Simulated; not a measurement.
# FeF6Rb2Na, PBE +U: a self-consistent calculation at fixed positions

Program: an electronic-structure code (development build), plane waves with its own PAW datasets. The cell is strained, with displaced atoms. It was generated, and needn't be a real material.

## Input

Lengths are in Å, energies in eV and positions fractional. Keys for the starting density, mixing and convergence are left out.

```yaml
crystal:
  lattice:
    - [0.001229, 4.212874, 4.216374]
    - [4.23224, -0.001795, 4.219397]
    - [4.208341, 4.191998, 0.022104]
  atoms:
    - { symbol: Fe, position: [0.004621, 0.976178, 0.021348], spin: 4.0 }
    - { symbol: F, position: [0.769119, 0.225833, 0.227329] }
    - { symbol: F, position: [0.224056, 0.780677, 0.227477] }
    - { symbol: F, position: [0.228358, 0.756222, 0.762093] }
    - { symbol: F, position: [0.784348, 0.215165, 0.766781] }
    - { symbol: F, position: [0.231183, 0.236209, 0.776221] }
    - { symbol: F, position: [0.764825, 0.786044, 0.218246] }
    - { symbol: Rb, position: [0.225953, 0.256429, 0.253643] }
    - { symbol: Rb, position: [0.753949, 0.751914, 0.748364] }
    - { symbol: Na, position: [0.501969, 0.499629, 0.500383] }
kpoints:
  mp_grid: { grid: [4, 4, 4], shift: [0.5, 0.5, 0.0] }
magnetization:
  spin_polarized: true
scf:
  occupations: { method: gaussian, width: 0.0169 }
hamiltonian:
  pseudopotentials: { kind: paw }
  xc: pbe
  hubbard:
    sites: [{ species: Fe, l: d, u_eff: 4.66 }]
    projectors: all-electron-ortho-atomic
basis:
  ecutwfc: 420
```

## Result

- Free energy: -17359.3143 eV per cell, -1735.9314 eV per atom (its zero depends on the PAW datasets)
- Energy extrapolated to zero smearing: -17359.3143 eV per cell
- Valence electrons: 85
- k-points at the start of the run: 32
- Spin: collinear
- Total spin moment of the cell: about 5.0 μB

Electrons near each atom are the smooth valence density's integral over a sphere (radii in Å: Fe 1.40, F 0.96, Rb 1.40, Na 1.40). The spheres may overlap, only waves up to 11 Å⁻¹ are summed, and the values aren't ionic charges. The spin moments are the program's own, from other spheres that don't overlap.

| Atom | Electrons | Spin moment, μB |
|---|---|---|
| Fe 1 | 16.26 | 3.87 |
| F 2 | 6.73 | 0.10 |
| F 3 | 6.77 | 0.12 |
| F 4 | 6.72 | 0.08 |
| F 5 | 6.72 | 0.08 |
| F 6 | 6.71 | 0.07 |
| F 7 | 6.76 | 0.11 |
| Rb 8 | 7.48 | 0.00 |
| Rb 9 | 7.47 | 0.00 |
| Na 10 | 8.47 | 0.00 |

Eigenvalues of the Hubbard occupation matrices (spin up; spin down):

- Fe 1 3d: 0.99 0.99 1.00 1.00 1.00; 0.08 0.09 0.09 0.21 0.22

Long-wave Fourier components of the smooth valence density, as its integral over the cell times exp(-iG·r), in electrons:

| h k l | d, Å | Re | Im |
|---|---|---|---|
| 0 1 0 | 4.872 | 11.2 | 1.84 |
| 1 1 1 | 4.870 | 8.33 | -0.02 |
| 1 0 0 | 4.868 | 12.3 | -0.27 |
| 0 0 1 | 4.835 | 10.7 | -1.52 |
| 0 1 1 | 4.220 | 21.4 | -0.81 |
| 1 1 0 | 4.207 | 21.5 | 2.38 |
| 1 0 1 | 4.203 | 21.6 | -1.85 |
| 1 2 1 | 2.988 | 15.5 | 1.17 |
| 1 -1 0 | 2.986 | 15.8 | 0.52 |
| 2 1 1 | 2.980 | 15.4 | 1.83 |
| 1 0 -1 | 2.970 | 15.5 | 1.50 |
| 1 1 2 | 2.970 | 15.3 | -3.43 |
| 0 1 -1 | 2.967 | 15.7 | 4.17 |
| 0 2 1 | 2.550 | 5.23 | 1.16 |

This state isn't known to be the ground state.
